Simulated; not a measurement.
# Ba2Mn4, HSE06: a self-consistent calculation at fixed positions

Program: an electronic-structure code (development build), plane waves with its own PAW datasets. The cell is a known structure type with other elements put in, then strained and with its atoms displaced. It was generated, and needn't be a real material.

## Input

Lengths are in Å, energies in eV and positions fractional. Keys for the starting density, mixing and convergence are left out.

```yaml
crystal:
  lattice:
    - [0.001491, 3.98636, 3.792402]
    - [4.114804, -0.036168, 3.830061]
    - [4.092548, 4.001764, -0.013913]
  atoms:
    - { symbol: Ba, position: [0.00793, 0.996125, 0.983318] }
    - { symbol: Ba, position: [0.218145, 0.275144, 0.256733] }
    - { symbol: Mn, position: [0.658551, 0.609438, 0.620077], spin: 4.5 }
    - { symbol: Mn, position: [0.131889, 0.628005, 0.624592], spin: -4.5 }
    - { symbol: Mn, position: [0.609225, 0.618641, 0.14021], spin: 4.5 }
    - { symbol: Mn, position: [0.621952, 0.134486, 0.630249], spin: -4.5 }
kpoints:
  mp_grid: { grid: [2, 2, 2], shift: [0, 0, 0] }
magnetization:
  spin_polarized: true
scf:
  occupations: { method: gaussian, width: 0.2897 }
hamiltonian:
  pseudopotentials: { kind: paw }
  xc: hse06
basis:
  ecutwfc: 420
```

## Result

The hybrid ran on the mesh above. Its free energy and density were then corrected to a 4×4×4 mesh, by adding the change that a PBE run showed between the two meshes.

- Free energy: -27497.0574 eV per cell, -4582.8429 eV per atom (its zero depends on the PAW datasets)
- Valence electrons: 80
- k-points at the start of the run: 8
- Spin: collinear
- Total spin moment of the cell: about 0.0 μB

Electrons near each atom are the smooth valence density's integral over a sphere (radii in Å: Ba 1.40, Mn 1.40). The spheres may overlap, only waves up to 11 Å⁻¹ are summed, and the values aren't ionic charges. The spin moments are the program's own, from other spheres that don't overlap.

| Atom | Electrons | Spin moment, μB |
|---|---|---|
| Ba 1 | 7.57 | -0.01 |
| Ba 2 | 7.58 | 0.00 |
| Mn 3 | 14.16 | 4.17 |
| Mn 4 | 14.17 | -4.17 |
| Mn 5 | 14.15 | 4.21 |
| Mn 6 | 14.15 | -4.23 |

Long-wave Fourier components of the smooth valence density, as its integral over the cell times exp(-iG·r), in electrons:

| h k l | d, Å | Re | Im |
|---|---|---|---|
| 0 1 0 | 4.624 | -14.3 | 10.3 |
| 0 0 1 | 4.591 | -12.9 | 11.5 |
| 1 1 1 | 4.568 | -11.8 | -11.2 |
| 1 0 0 | 4.564 | -9.87 | 11.7 |
| 0 1 1 | 4.103 | 3.23 | 1.80 |
| 1 0 1 | 4.012 | -1.83 | -0.35 |
| 1 1 0 | 3.818 | 1.51 | -0.16 |
| 1 -1 0 | 2.876 | 5.54 | -2.17 |
| 1 1 2 | 2.861 | 6.02 | -0.15 |
| 1 2 1 | 2.803 | 5.99 | 1.07 |
| 1 0 -1 | 2.787 | 5.72 | -3.06 |
| 0 1 -1 | 2.784 | 5.98 | -1.16 |
| 2 1 1 | 2.748 | 6.08 | 5.25 |
| 0 2 1 | 2.463 | 14.9 | 15.1 |

This state isn't known to be the ground state.
